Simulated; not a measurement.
# F12Rb4Co2Bi, PBE: a self-consistent calculation at fixed positions

Program: an electronic-structure code (development build), plane waves with its own PAW datasets. The cell is a crystal's, with a point defect. It was generated, and needn't be a real material.

## Input

Lengths are in Å, energies in eV and positions fractional. Keys for the starting density, mixing and convergence are left out.

```yaml
crystal:
  lattice:
    - [-4.403628, 0.021148, 4.413832]
    - [4.407677, 0.079568, 4.417881]
    - [0.05842, 8.853105, 0.100715]
  atoms:
    - { symbol: F, position: [0.305051, 0.691361, 0.505154] }
    - { symbol: F, position: [0.806678, 0.193684, 0.999171] }
    - { symbol: F, position: [0.988865, 0.001177, 0.193143] }
    - { symbol: F, position: [0.498041, 0.491616, 0.698428] }
    - { symbol: F, position: [0.191377, 0.804805, 0.999552] }
    - { symbol: F, position: [0.690748, 0.304847, 0.502419] }
    - { symbol: F, position: [0.006736, 0.990505, 0.806362] }
    - { symbol: F, position: [0.495328, 0.501526, 0.301385] }
    - { symbol: F, position: [0.201397, 0.201898, 0.000704] }
    - { symbol: F, position: [0.693367, 0.700921, 0.503783] }
    - { symbol: F, position: [0.306559, 0.30141, 0.500648] }
    - { symbol: F, position: [0.79908, 0.804772, 0.997625] }
    - { symbol: Rb, position: [0.999567, 0.495966, 0.253118] }
    - { symbol: Rb, position: [0.49797, 0.997863, 0.74981] }
    - { symbol: Rb, position: [0.993287, 0.497872, 0.752038] }
    - { symbol: Rb, position: [0.500144, 0.005368, 0.245756] }
    - { symbol: Co, position: [0.997826, 0.995738, 0.004385], spin: 3.0 }
    - { symbol: Co, position: [0.511596, 0.501385, 0.493794], spin: 3.0 }
    - { symbol: Bi, position: [0.05393, 0.993216, 0.44475] }
kpoints:
  mp_grid: { grid: [3, 3, 2], shift: [0.5, 0.0, 0.0] }
magnetization:
  spin_polarized: true
scf:
  occupations: { method: fermi_dirac }
hamiltonian:
  pseudopotentials: { kind: paw }
  xc: pbe
basis:
  ecutwfc: 420
```

## Result

- Free energy: -45423.3269 eV per cell, -2390.7014 eV per atom (its zero depends on the PAW datasets)
- Energy extrapolated to zero smearing: -45423.2151 eV per cell
- Valence electrons: 169
- k-points at the start of the run: 10
- Spin: collinear
- Total spin moment of the cell: about -1.0 μB

Electrons near each atom are the smooth valence density's integral over a sphere (radii in Å: F 0.96, Rb 1.40, Co 1.39, Bi 1.40). The spheres may overlap, only waves up to 11 Å⁻¹ are summed, and the values aren't ionic charges. The spin moments are the program's own, from other spheres that don't overlap.

| Atom | Electrons | Spin moment, μB |
|---|---|---|
| F 1 | 6.75 | -0.03 |
| F 2 | 6.76 | 0.01 |
| F 3 | 6.82 | -0.03 |
| F 4 | 6.71 | 0.00 |
| F 5 | 6.77 | 0.01 |
| F 6 | 6.80 | 0.00 |
| F 7 | 6.73 | 0.00 |
| F 8 | 6.77 | 0.00 |
| F 9 | 6.71 | 0.00 |
| F 10 | 6.77 | -0.01 |
| F 11 | 6.73 | -0.03 |
| F 12 | 6.75 | 0.01 |
| Rb 13 | 7.45 | -0.01 |
| Rb 14 | 7.43 | 0.00 |
| Rb 15 | 7.43 | 0.00 |
| Rb 16 | 7.46 | -0.02 |
| Co 17 | 20.22 | 0.18 |
| Co 18 | 20.15 | 0.00 |
| Bi 19 | 12.60 | -0.19 |

Long-wave Fourier components of the smooth valence density, as its integral over the cell times exp(-iG·r), in electrons:

| h k l | d, Å | Re | Im |
|---|---|---|---|
| 0 0 1 | 8.851 | -12.0 | -4.88 |
| 0 1 0 | 6.239 | 12.2 | 0.58 |
| 1 0 0 | 6.235 | 10.9 | -2.67 |
| 0 1 1 | 5.162 | 44.5 | -3.86 |
| 1 0 1 | 5.113 | 44.5 | -0.69 |
| 1 0 -1 | 5.081 | 46.6 | 6.42 |
| 0 1 -1 | 5.039 | 45.4 | 3.75 |
| 0 0 2 | 4.425 | 43.7 | 6.52 |
| 1 1 0 | 4.415 | 45.1 | -2.34 |
| 1 -1 0 | 4.405 | 45.8 | -5.13 |
| 1 1 1 | 3.987 | -9.53 | 0.45 |
| 1 -1 -1 | 3.965 | -8.54 | 8.28 |
| 1 -1 1 | 3.923 | -8.15 | 0.23 |
| 1 1 -1 | 3.915 | -8.21 | 8.24 |

This state isn't known to be the ground state.
